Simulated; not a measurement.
# Tl2MnF6, r2SCAN: a self-consistent calculation at fixed positions

Program: an electronic-structure code (development build), plane waves with its own PAW datasets. The cell is a known structure type with other elements put in, then strained and with its atoms displaced. It was generated, and needn't be a real material.

## Input

Lengths are in Å, energies in eV and positions fractional. Keys for the starting density, mixing and convergence are left out.

```yaml
crystal:
  lattice:
    - [0.025046, 4.02488, 3.896146]
    - [4.307957, -0.077332, 3.998524]
    - [4.118179, 3.937479, 0.112446]
  atoms:
    - { symbol: Tl, position: [0.269444, 0.234471, 0.263643] }
    - { symbol: Tl, position: [0.744802, 0.758946, 0.749728] }
    - { symbol: Mn, position: [0.990264, 0.026312, 0.991045] }
    - { symbol: F, position: [0.809379, 0.216864, 0.203891] }
    - { symbol: F, position: [0.181191, 0.818524, 0.189142] }
    - { symbol: F, position: [0.228061, 0.80876, 0.76812] }
    - { symbol: F, position: [0.800607, 0.223962, 0.768812] }
    - { symbol: F, position: [0.229445, 0.211805, 0.778526] }
    - { symbol: F, position: [0.812792, 0.814971, 0.180023] }
kpoints:
  mp_grid: { grid: [4, 4, 4], shift: [0.5, 0.0, 0.5] }
magnetization:
  spin_polarized: false
scf:
  occupations: { method: gaussian, width: 0.0273 }
  lower_state_search: "off"
hamiltonian:
  pseudopotentials: { kind: paw }
  xc: r2scan
basis:
  ecutwfc: 500
```

## Result

- Free energy: -31677.8311 eV per cell, -3519.7590 eV per atom (its zero depends on the PAW datasets)
- Energy extrapolated to zero smearing: -31677.8276 eV per cell
- Valence electrons: 83
- k-points at the start of the run: 32
- Spin: not polarised

Electrons near each atom are the smooth valence density's integral over a sphere (radii in Å: Tl 1.40, Mn 1.40, F 0.96). The spheres may overlap, only waves up to 11 Å⁻¹ are summed, and the values aren't ionic charges.

| Atom | Electrons |
|---|---|
| Tl 1 | 11.14 |
| Tl 2 | 11.13 |
| Mn 3 | 20.61 |
| F 4 | 6.82 |
| F 5 | 6.96 |
| F 6 | 6.77 |
| F 7 | 6.85 |
| F 8 | 6.85 |
| F 9 | 7.01 |

Long-wave Fourier components of the smooth valence density, as its integral over the cell times exp(-iG·r), in electrons:

| h k l | d, Å | Re | Im |
|---|---|---|---|
| 0 1 0 | 4.791 | 25.1 | -3.18 |
| 1 1 1 | 4.679 | 23.7 | -1.03 |
| 1 0 0 | 4.634 | 21.9 | 0.18 |
| 0 0 1 | 4.508 | 20.8 | 1.96 |
| 0 1 1 | 4.193 | 7.47 | -0.45 |
| 1 0 1 | 4.017 | 8.94 | 0.61 |
| 1 1 0 | 3.887 | 8.43 | -1.92 |
| 1 -1 0 | 2.961 | 16.5 | -0.42 |
| 1 2 1 | 2.929 | 16.1 | -0.31 |
| 1 1 2 | 2.844 | 15.0 | -2.30 |
| 2 1 1 | 2.799 | 16.0 | -2.63 |
| 0 1 -1 | 2.788 | 15.6 | 1.03 |
| 1 0 -1 | 2.778 | 15.1 | 3.43 |
| 0 2 1 | 2.568 | 7.24 | -2.59 |

This state isn't known to be the ground state.
